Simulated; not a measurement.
# Co3SSn2, a composed functional: a self-consistent calculation at fixed positions

Program: an electronic-structure code (development build), plane waves with its own PAW datasets. The cell is a crystal's, with a point defect. It was generated, and needn't be a real material.

## Input

Lengths are in Å, energies in eV and positions fractional. Keys for the starting density, mixing and convergence are left out.

```yaml
crystal:
  lattice:
    - [2.677735, 4.644217, 0.054475]
    - [-2.705899, 4.660477, 0.027382]
    - [0.031517, -3.06296, 4.355145]
  atoms:
    - { symbol: Co, position: [0.989063, 0.996164, 0.478037] }
    - { symbol: Co, position: [0.513909, 0.013259, 0.522175] }
    - { symbol: Co, position: [0.982552, 0.519822, 0.503732] }
    - { symbol: S, position: [0.730218, 0.710843, 0.142997] }
    - { symbol: Sn, position: [0.479915, 0.515817, 0.509353] }
    - { symbol: Sn, position: [0.979271, 0.019973, 0.991011] }
kpoints:
  mp_grid: { grid: [2, 2, 3], shift: [0, 0, 0] }
magnetization:
  spin_polarized: false
scf:
  occupations: { method: fermi_dirac, width: 0.0154 }
hamiltonian:
  pseudopotentials: { kind: paw }
  xc:
    exchange: pbe
    correlation: pbe
    exx: [{ coeff: 0.353, omega: 1.027 }, { coeff: 0.076 }]
basis:
  ecutwfc: 420
```

## Result

The hybrid ran on the mesh above. Its free energy and density were then corrected to a 4×4×4 mesh, by adding the change that a PBE run showed between the two meshes.

- Free energy: -28330.3897 eV per cell, -4721.7316 eV per atom (its zero depends on the PAW datasets)
- Valence electrons: 85
- k-points at the start of the run: 8
- Spin: not polarised

Electrons near each atom are the smooth valence density's integral over a sphere (radii in Å: Co 1.39, S 1.32, Sn 1.40). The spheres may overlap, only waves up to 11 Å⁻¹ are summed, and the values aren't ionic charges.

| Atom | Electrons |
|---|---|
| Co 1 | 16.95 |
| Co 2 | 16.76 |
| Co 3 | 16.89 |
| S 4 | 5.57 |
| Sn 5 | 12.25 |
| Sn 6 | 12.25 |

Long-wave Fourier components of the smooth valence density, as its integral over the cell times exp(-iG·r), in electrons:

| h k l | d, Å | Re | Im |
|---|---|---|---|
| 1 0 0 | 4.406 | 14.1 | 7.95 |
| 0 1 0 | 4.402 | 13.7 | 4.59 |
| 0 0 1 | 4.382 | -41.2 | -1.53 |
| 1 1 -1 | 4.361 | 13.5 | -4.92 |
| 1 1 0 | 3.829 | 2.18 | 2.93 |
| 0 1 -1 | 3.808 | 1.95 | -1.30 |
| 1 0 -1 | 3.763 | 2.19 | 4.15 |
| 1 0 1 | 2.706 | 4.13 | -2.92 |
| 1 2 -1 | 2.694 | 4.71 | -1.24 |
| 1 -1 0 | 2.692 | 4.73 | 1.06 |
| 0 1 1 | 2.688 | 4.27 | -1.14 |
| 2 1 -1 | 2.680 | 4.56 | 4.30 |
| 1 1 -2 | 2.662 | 3.58 | -5.12 |
| 2 1 0 | 2.307 | 11.0 | -3.31 |

This state isn't known to be the ground state.
